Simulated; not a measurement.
# Tm2B2, a composed functional: a self-consistent calculation at fixed positions

Program: an electronic-structure code (development build), plane waves with its own PAW datasets. The cell is a known structure type with other elements put in, at an estimated volume. It was generated, and needn't be a real material.

## Input

Lengths are in Å, energies in eV and positions fractional. Keys for the starting density, mixing and convergence are left out.

```yaml
crystal:
  lattice:
    - [3.86684989, 0.0, 0.0]
    - [1.93342545, -4.77588311, 0.0]
    - [0.0, 0.0, -3.48847081]
  atoms:
    - { symbol: Tm, position: [0.1401, 0.7198, 0.75] }
    - { symbol: Tm, position: [0.8599, 0.2802, 0.25] }
    - { symbol: B, position: [0.4326, 0.1348, 0.75] }
    - { symbol: B, position: [0.5674, 0.8652, 0.25] }
kpoints:
  mp_grid: { grid: [5, 4, 5], shift: [0.5, 0.0, 0.5] }
magnetization:
  spin_polarized: false
scf:
  occupations: { method: fermi_dirac }
  lower_state_search: "off"
hamiltonian:
  pseudopotentials: { kind: paw }
  xc:
    exchange: { pbe: { weight: 1.0, kappa: 0.959, mu: 0.1737 } }
    correlation: { pbe: { weight: 1.0, beta: 0.0704 } }
basis:
  ecutwfc: 420
```

## Result

- Free energy: -26010.7614 eV per cell, -6502.6903 eV per atom (its zero depends on the PAW datasets)
- Energy extrapolated to zero smearing: -26010.4254 eV per cell
- Valence electrons: 52
- k-points at the start of the run: 33
- Spin: not polarised

Electrons near each atom are the smooth valence density's integral over a sphere (radii in Å: Tm 1.40, B 1.15). The spheres may overlap, only waves up to 11 Å⁻¹ are summed, and the values aren't ionic charges.

| Atom | Electrons |
|---|---|
| Tm 1 | 20.97 |
| Tm 2 | 20.97 |
| B 3 | 2.58 |
| B 4 | 2.58 |

Long-wave Fourier components of the smooth valence density, as its integral over the cell times exp(-iG·r), in electrons:

| h k l | d, Å | Re | Im |
|---|---|---|---|
| 0 1 0 | 4.776 | -4.24 | 0.00 |
| 1 0 0 | 3.584 | 18.8 | 0.00 |
| 1 1 0 | 3.584 | 18.8 | 0.00 |
| 0 1 1 | 2.817 | -27.8 | 0.00 |
| 0 1 -1 | 2.817 | 27.8 | 0.00 |
| 1 1 1 | 2.500 | -22.4 | 0.00 |
| 1 1 -1 | 2.500 | 22.4 | 0.00 |
| 1 0 1 | 2.500 | 22.4 | 0.00 |
| 1 0 -1 | 2.500 | -22.4 | 0.00 |
| 1 2 0 | 2.458 | -24.7 | 0.00 |
| 1 -1 0 | 2.458 | -24.7 | 0.00 |
| 0 2 0 | 2.388 | -25.6 | 0.00 |
| 1 2 1 | 2.009 | -11.9 | 0.00 |
| 1 2 -1 | 2.009 | 11.9 | 0.00 |

This state isn't known to be the ground state.
